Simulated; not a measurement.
# La2Ta2O8F, r2SCAN: a self-consistent calculation at fixed positions

Program: an electronic-structure code (development build), plane waves with its own PAW datasets. The cell is a crystal's, with a point defect. It was generated, and needn't be a real material.

## Input

Lengths are in Å, energies in eV and positions fractional. Keys for the starting density, mixing and convergence are left out.

```yaml
crystal:
  lattice:
    - [4.072935, -0.036292, -0.022439]
    - [2.104091, -7.504202, 0.06978]
    - [0.032207, 0.062393, -5.916185]
  atoms:
    - { symbol: La, position: [0.176384, 0.660728, 0.826588] }
    - { symbol: La, position: [0.820057, 0.340421, 0.323551] }
    - { symbol: Ta, position: [0.409405, 0.173135, 0.782821] }
    - { symbol: Ta, position: [0.585607, 0.823613, 0.282598] }
    - { symbol: O, position: [0.303308, 0.388975, 0.571401] }
    - { symbol: O, position: [0.691032, 0.607384, 0.081975] }
    - { symbol: O, position: [0.326384, 0.323905, 0.044248] }
    - { symbol: O, position: [0.663794, 0.673624, 0.548006] }
    - { symbol: O, position: [0.464992, 0.055578, 0.443039] }
    - { symbol: O, position: [0.529708, 0.936125, 0.938266] }
    - { symbol: O, position: [0.919234, 0.17333, 0.749758] }
    - { symbol: O, position: [0.070729, 0.826809, 0.2533] }
    - { symbol: F, position: [0.22777, 0.618241, 0.334497] }
kpoints:
  mp_grid: { grid: [5, 3, 3], shift: [0.0, 0.0, 0.5] }
magnetization:
  spin_polarized: false
scf:
  occupations: { method: fermi_dirac, width: 0.0435 }
  lower_state_search: "off"
hamiltonian:
  pseudopotentials: { kind: paw }
  xc: r2scan
basis:
  ecutwfc: 500
```

## Result

- Free energy: -37792.0374 eV per cell, -2907.0798 eV per atom (its zero depends on the PAW datasets)
- Energy extrapolated to zero smearing: -37792.0081 eV per cell
- Valence electrons: 103
- k-points at the start of the run: 23
- Spin: not polarised

Electrons near each atom are the smooth valence density's integral over a sphere (radii in Å: La 1.40, Ta 1.40, O 0.95, F 0.96). The spheres may overlap, only waves up to 11 Å⁻¹ are summed, and the values aren't ionic charges.

| Atom | Electrons |
|---|---|
| La 1 | 8.01 |
| La 2 | 8.02 |
| Ta 3 | 11.57 |
| Ta 4 | 11.65 |
| O 5 | 5.74 |
| O 6 | 5.78 |
| O 7 | 5.76 |
| O 8 | 5.74 |
| O 9 | 5.75 |
| O 10 | 5.71 |
| O 11 | 5.75 |
| O 12 | 5.75 |
| F 13 | 6.73 |

Long-wave Fourier components of the smooth valence density, as its integral over the cell times exp(-iG·r), in electrons:

| h k l | d, Å | Re | Im |
|---|---|---|---|
| 0 1 0 | 7.484 | -2.49 | 4.78 |
| 0 0 1 | 5.915 | -3.52 | -5.70 |
| 0 1 -1 | 4.690 | -15.8 | -4.45 |
| 0 1 1 | 4.593 | 20.3 | 4.75 |
| 1 1 0 | 3.948 | -15.7 | 4.09 |
| 1 0 0 | 3.912 | -17.8 | -6.15 |
| 0 2 0 | 3.742 | -15.5 | -5.83 |
| 1 1 1 | 3.291 | -7.52 | -2.16 |
| 1 0 1 | 3.288 | 6.24 | -1.21 |
| 1 1 -1 | 3.276 | 4.15 | 3.51 |
| 1 0 -1 | 3.238 | -6.50 | 0.07 |
| 0 2 -1 | 3.193 | -16.9 | 2.58 |
| 1 2 0 | 3.183 | -4.98 | -1.23 |
| 0 2 1 | 3.132 | 15.4 | 1.46 |

This state isn't known to be the ground state.
